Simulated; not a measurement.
# Ca3NiPI, r2SCAN: a self-consistent calculation at fixed positions

Program: an electronic-structure code (development build), plane waves with its own PAW datasets. The cell is a crystal's, with a point defect. It was generated, and needn't be a real material.

## Input

Lengths are in Å, energies in eV and positions fractional. Keys for the starting density, mixing and convergence are left out.

```yaml
crystal:
  lattice:
    - [5.324912, 0.108798, -0.049023]
    - [0.108798, 5.349235, -0.156695]
    - [-0.049023, -0.156695, 5.122521]
  atoms:
    - { symbol: Ca, position: [0.000596, 0.478403, 0.498479] }
    - { symbol: Ca, position: [0.506852, 0.999267, 0.50217] }
    - { symbol: Ca, position: [0.496049, 0.476037, 0.9986] }
    - { symbol: Ni, position: [0.483197, 0.501033, 0.486082] }
    - { symbol: P, position: [0.007952, 0.988648, 0.002409] }
    - { symbol: I, position: [0.022611, 0.395522, 0.029766] }
kpoints:
  mp_grid: { grid: [4, 4, 4], shift: [0.0, 0.0, 0.0] }
magnetization:
  spin_polarized: false
scf:
  occupations: { method: tetrahedron }
  lower_state_search: "off"
hamiltonian:
  pseudopotentials: { kind: paw }
  xc: r2scan
basis:
  ecutwfc: 500
```

## Result

- Free energy: -19593.7158 eV per cell, -3265.6193 eV per atom (its zero depends on the PAW datasets)
- Valence electrons: 70
- k-points at the start of the run: 36
- Spin: not polarised

Electrons near each atom are the smooth valence density's integral over a sphere (radii in Å: Ca 1.40, Ni 1.38, P 1.39, I 1.40). The spheres may overlap, only waves up to 11 Å⁻¹ are summed, and the values aren't ionic charges.

| Atom | Electrons |
|---|---|
| Ca 1 | 8.90 |
| Ca 2 | 8.46 |
| Ca 3 | 8.83 |
| Ni 4 | 17.75 |
| P 5 | 4.64 |
| I 6 | 15.69 |

Long-wave Fourier components of the smooth valence density, as its integral over the cell times exp(-iG·r), in electrons:

| h k l | d, Å | Re | Im |
|---|---|---|---|
| 0 1 0 | 5.339 | -31.9 | -10.4 |
| 1 0 0 | 5.321 | -6.68 | -3.80 |
| 0 0 1 | 5.115 | -6.93 | -3.98 |
| 1 1 0 | 3.846 | 0.68 | -3.78 |
| 0 1 -1 | 3.808 | 3.25 | -10.3 |
| 1 0 -1 | 3.719 | 22.8 | 0.51 |
| 1 -1 0 | 3.696 | 2.84 | 10.2 |
| 1 0 1 | 3.657 | 21.8 | -1.73 |
| 0 1 1 | 3.589 | 0.69 | -3.85 |
| 1 1 -1 | 3.159 | -2.60 | -5.35 |
| 1 -1 1 | 3.038 | -0.41 | 3.86 |
| 1 1 1 | 2.996 | -4.55 | -4.24 |
| 1 -1 -1 | 2.955 | -3.53 | 3.49 |
| 0 2 0 | 2.669 | 31.7 | 12.1 |

This state isn't known to be the ground state.
